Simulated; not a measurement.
# Ca2Al2F10, r2SCAN: a self-consistent calculation at fixed positions

Program: an electronic-structure code (development build), plane waves with its own PAW datasets. The cell is disordered. It was generated, and needn't be a real material.

## Input

Lengths are in Å, energies in eV and positions fractional. Keys for the starting density, mixing and convergence are left out.

```yaml
crystal:
  lattice:
    - [5.867907, 0.482521, -0.132321]
    - [-0.161869, 6.403732, -0.37997]
    - [0.320204, -0.016463, 5.001845]
  atoms:
    - { symbol: Ca, position: [0.959697, 0.790937, 0.436527] }
    - { symbol: Ca, position: [0.426836, 0.429915, 0.510682] }
    - { symbol: Al, position: [0.445937, 0.941943, 0.514557] }
    - { symbol: Al, position: [0.677604, 0.950138, 0.974343] }
    - { symbol: F, position: [0.375734, 0.722707, 0.154259] }
    - { symbol: F, position: [0.570899, 0.506482, 0.008975] }
    - { symbol: F, position: [0.766478, 0.161197, 0.639783] }
    - { symbol: F, position: [0.242975, 0.752574, 0.838026] }
    - { symbol: F, position: [0.969443, 0.638588, 0.922343] }
    - { symbol: F, position: [0.853332, 0.447183, 0.139376] }
    - { symbol: F, position: [0.202284, 0.391018, 0.022279] }
    - { symbol: F, position: [0.9115, 0.4011, 0.590031] }
    - { symbol: F, position: [0.805702, 0.195668, 0.279561] }
    - { symbol: F, position: [0.291037, 0.023404, 0.961078] }
kpoints:
  mp_grid: { grid: [3, 3, 4], shift: [0.0, 0.5, 0.5] }
magnetization:
  spin_polarized: false
scf:
  occupations: { method: gaussian, width: 0.0177 }
  lower_state_search: "off"
hamiltonian:
  pseudopotentials: { kind: paw }
  xc: r2scan
basis:
  ecutwfc: 500
```

## Result

- Free energy: -12806.4684 eV per cell, -914.7477 eV per atom (its zero depends on the PAW datasets)
- Energy extrapolated to zero smearing: -12806.4673 eV per cell
- Valence electrons: 96
- k-points at the start of the run: 18
- Spin: not polarised

Electrons near each atom are the smooth valence density's integral over a sphere (radii in Å: Ca 1.40, Al 1.40, F 0.96). The spheres may overlap, only waves up to 11 Å⁻¹ are summed, and the values aren't ionic charges.

| Atom | Electrons |
|---|---|
| Ca 1 | 8.28 |
| Ca 2 | 8.18 |
| Al 3 | 1.75 |
| Al 4 | 1.58 |
| F 5 | 6.68 |
| F 6 | 6.59 |
| F 7 | 6.66 |
| F 8 | 6.67 |
| F 9 | 6.57 |
| F 10 | 6.50 |
| F 11 | 6.57 |
| F 12 | 6.64 |
| F 13 | 6.62 |
| F 14 | 6.64 |

Long-wave Fourier components of the smooth valence density, as its integral over the cell times exp(-iG·r), in electrons:

| h k l | d, Å | Re | Im |
|---|---|---|---|
| 0 1 0 | 6.392 | -18.4 | 0.99 |
| 1 0 0 | 5.873 | 7.14 | 1.03 |
| 0 0 1 | 4.997 | 10.8 | -1.30 |
| 1 1 0 | 4.462 | 14.4 | -1.12 |
| 1 -1 0 | 4.200 | -17.3 | -3.39 |
| 0 1 -1 | 4.070 | -5.06 | 6.13 |
| 1 0 1 | 3.893 | 0.79 | -14.0 |
| 0 1 1 | 3.816 | -7.70 | 11.7 |
| 1 0 -1 | 3.724 | -9.88 | -17.3 |
| 1 1 -1 | 3.349 | -3.19 | -10.7 |
| 1 -1 1 | 3.342 | 1.76 | -8.21 |
| 1 1 1 | 3.308 | -11.6 | -15.8 |
| 0 2 0 | 3.196 | -0.93 | 4.57 |
| 1 -1 -1 | 3.101 | -7.28 | -1.07 |

This state isn't known to be the ground state.
